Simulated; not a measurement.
# O2S2Pr2Cu2, PBE: a self-consistent calculation at fixed positions

Program: an electronic-structure code (development build), plane waves with its own PAW datasets. The cell matches entry 1526831 of the Crystallography Open Database, at 1.023 times its volume per atom.

## Input

Lengths are in Å, energies in eV and positions fractional. Keys for the starting density, mixing and convergence are left out.

```yaml
crystal:
  lattice:
    - [3.972143, 0.0, 0.0]
    - [0.0, 3.972143, 0.0]
    - [0.0, 0.0, 8.504551]
  atoms:
    - { symbol: O, position: [0.75, 0.25, 0.0] }
    - { symbol: O, position: [0.25, 0.75, 0.0] }
    - { symbol: S, position: [0.25, 0.25, 0.6678] }
    - { symbol: S, position: [0.75, 0.75, 0.3322] }
    - { symbol: Pr, position: [0.25, 0.25, 0.14671] }
    - { symbol: Pr, position: [0.75, 0.75, 0.85329] }
    - { symbol: Cu, position: [0.75, 0.25, 0.5] }
    - { symbol: Cu, position: [0.25, 0.75, 0.5] }
kpoints:
  mp_grid: { grid: [5, 5, 2], shift: [0.0, 0.0, 0.5] }
magnetization:
  spin_polarized: false
scf:
  occupations: { method: fermi_dirac }
  lower_state_search: "off"
hamiltonian:
  pseudopotentials: { kind: paw }
  xc: pbe
basis:
  ecutwfc: 420
```

## Result

- Free energy: -30068.1129 eV per cell, -3758.5141 eV per atom (its zero depends on the PAW datasets)
- Energy extrapolated to zero smearing: -30067.6446 eV per cell
- Valence electrons: 88
- k-points at the start of the run: 6
- Spin: not polarised

Electrons near each atom are the smooth valence density's integral over a sphere (radii in Å: O 0.95, S 1.32, Pr 1.40, Cu 1.40). The spheres may overlap, only waves up to 11 Å⁻¹ are summed, and the values aren't ionic charges.

| Atom | Electrons |
|---|---|
| O 1 | 5.70 |
| O 2 | 5.70 |
| S 3 | 5.41 |
| S 4 | 5.41 |
| Pr 5 | 10.49 |
| Pr 6 | 10.49 |
| Cu 7 | 18.53 |
| Cu 8 | 18.53 |

Long-wave Fourier components of the smooth valence density, as its integral over the cell times exp(-iG·r), in electrons:

| h k l | d, Å | Re | Im |
|---|---|---|---|
| 0 0 1 | 8.505 | -16.4 | 0.00 |
| 0 0 2 | 4.252 | 35.0 | 0.00 |
| 0 1 1 | 3.599 | -5.20 | 0.00 |
| 0 1 -1 | 3.599 | 5.20 | 0.00 |
| 1 0 1 | 3.599 | -5.20 | 0.00 |
| 1 0 -1 | 3.599 | 5.20 | 0.00 |
| 0 1 2 | 2.903 | -14.6 | 0.00 |
| 0 1 -2 | 2.903 | 14.6 | 0.00 |
| 1 0 2 | 2.903 | -14.6 | 0.00 |
| 1 0 -2 | 2.903 | 14.6 | 0.00 |
| 0 0 3 | 2.835 | -24.6 | 0.00 |
| 1 1 0 | 2.809 | 22.1 | 0.00 |
| 1 -1 0 | 2.809 | -22.1 | 0.00 |
| 1 1 1 | 2.667 | -22.8 | 0.00 |

This state isn't known to be the ground state.
